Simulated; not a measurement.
# CoSnAg2S4, r2SCAN with spin-orbit coupling: a self-consistent calculation at fixed positions

Program: an electronic-structure code (development build), plane waves with its own PAW datasets. The cell is a known structure type with other elements put in, then strained and with its atoms displaced. It was generated, and needn't be a real material.

## Input

Lengths are in Å, energies in eV and positions fractional. Keys for the starting density, mixing and convergence are left out.

```yaml
crystal:
  lattice:
    - [0.000715, 5.798952, 0.000954]
    - [5.795873, 0.000715, -0.001399]
    - [2.89963, 2.898923, -5.536792]
  atoms:
    - { symbol: Co, position: [0.014085, 0.976255, 0.999048], spin: 3, spin_axis: [0.00012, 1.0, 0.00016] }
    - { symbol: Sn, position: [0.463612, 0.512528, 0.018044] }
    - { symbol: Ag, position: [0.232889, 0.731373, 0.545327] }
    - { symbol: Ag, position: [0.744618, 0.273832, 0.496039] }
    - { symbol: S, position: [0.347256, 0.371931, 0.725153] }
    - { symbol: S, position: [0.615346, 0.134439, 0.274711] }
    - { symbol: S, position: [0.883135, 0.902059, 0.714204] }
    - { symbol: S, position: [0.121812, 0.609496, 0.29505] }
kpoints:
  mp_grid: { grid: [4, 4, 3], shift: [0.5, 0.5, 0.5] }
magnetization:
  noncollinear: true
  spin_orbit: true
scf:
  occupations: { method: fermi_dirac }
hamiltonian:
  pseudopotentials: { kind: paw_fr }
  xc: r2scan
basis:
  ecutwfc: 500
```

## Result

- Free energy: -29973.7296 eV per cell, -3746.7162 eV per atom (its zero depends on the PAW datasets)
- Energy extrapolated to zero smearing: -29973.7179 eV per cell
- Valence electrons: 93
- k-points at the start of the run: 48
- Spin: spinor wavefunctions
- Total spin moment of the cell: about (0.0, 3.0, 0.0) μB

Electrons near each atom are the smooth valence density's integral over a sphere (radii in Å: Co 1.39, Sn 1.40, Ag 1.40, S 1.32). The spheres may overlap, only waves up to 11 Å⁻¹ are summed, and the values aren't ionic charges. The spin moments are the program's own, under a smooth weight round each atom that overlaps its neighbours', so an atom can show some of a neighbour's spin and they needn't add up to the total.

| Atom | Electrons | Spin moment (x, y, z), μB |
|---|---|---|
| Co 1 | 15.86 | 0.00, 2.40, 0.00 |
| Sn 2 | 12.11 | 0.00, 0.01, 0.00 |
| Ag 3 | 18.40 | 0.00, 0.03, 0.00 |
| Ag 4 | 18.32 | 0.00, 0.03, 0.00 |
| S 5 | 5.48 | 0.00, 0.07, 0.00 |
| S 6 | 5.32 | 0.00, 0.05, 0.00 |
| S 7 | 5.38 | 0.00, 0.06, 0.00 |
| S 8 | 5.48 | 0.00, 0.05, 0.00 |

Long-wave Fourier components of the smooth valence density, as its integral over the cell times exp(-iG·r), in electrons:

| h k l | d, Å | Re | Im |
|---|---|---|---|
| 0 0 1 | 5.537 | -9.80 | 3.14 |
| 1 0 0 | 5.138 | 5.91 | -4.52 |
| 1 0 1 | 5.136 | 7.66 | -1.45 |
| 0 1 1 | 5.136 | 3.44 | 5.04 |
| 0 1 0 | 5.134 | -0.52 | 1.93 |
| 1 1 1 | 4.100 | -5.91 | 0.99 |
| 1 -1 0 | 4.099 | -6.78 | -2.02 |
| 1 -1 -1 | 3.295 | 47.8 | -5.84 |
| 1 1 2 | 3.295 | 47.6 | -16.5 |
| 1 1 0 | 3.295 | 47.7 | 15.5 |
| 1 -1 1 | 3.293 | 46.3 | 9.27 |
| 1 0 -1 | 3.114 | -0.80 | -5.39 |
| 0 1 2 | 3.114 | 8.66 | 3.24 |
| 1 0 2 | 3.113 | -2.04 | 0.75 |

This state isn't known to be the ground state.
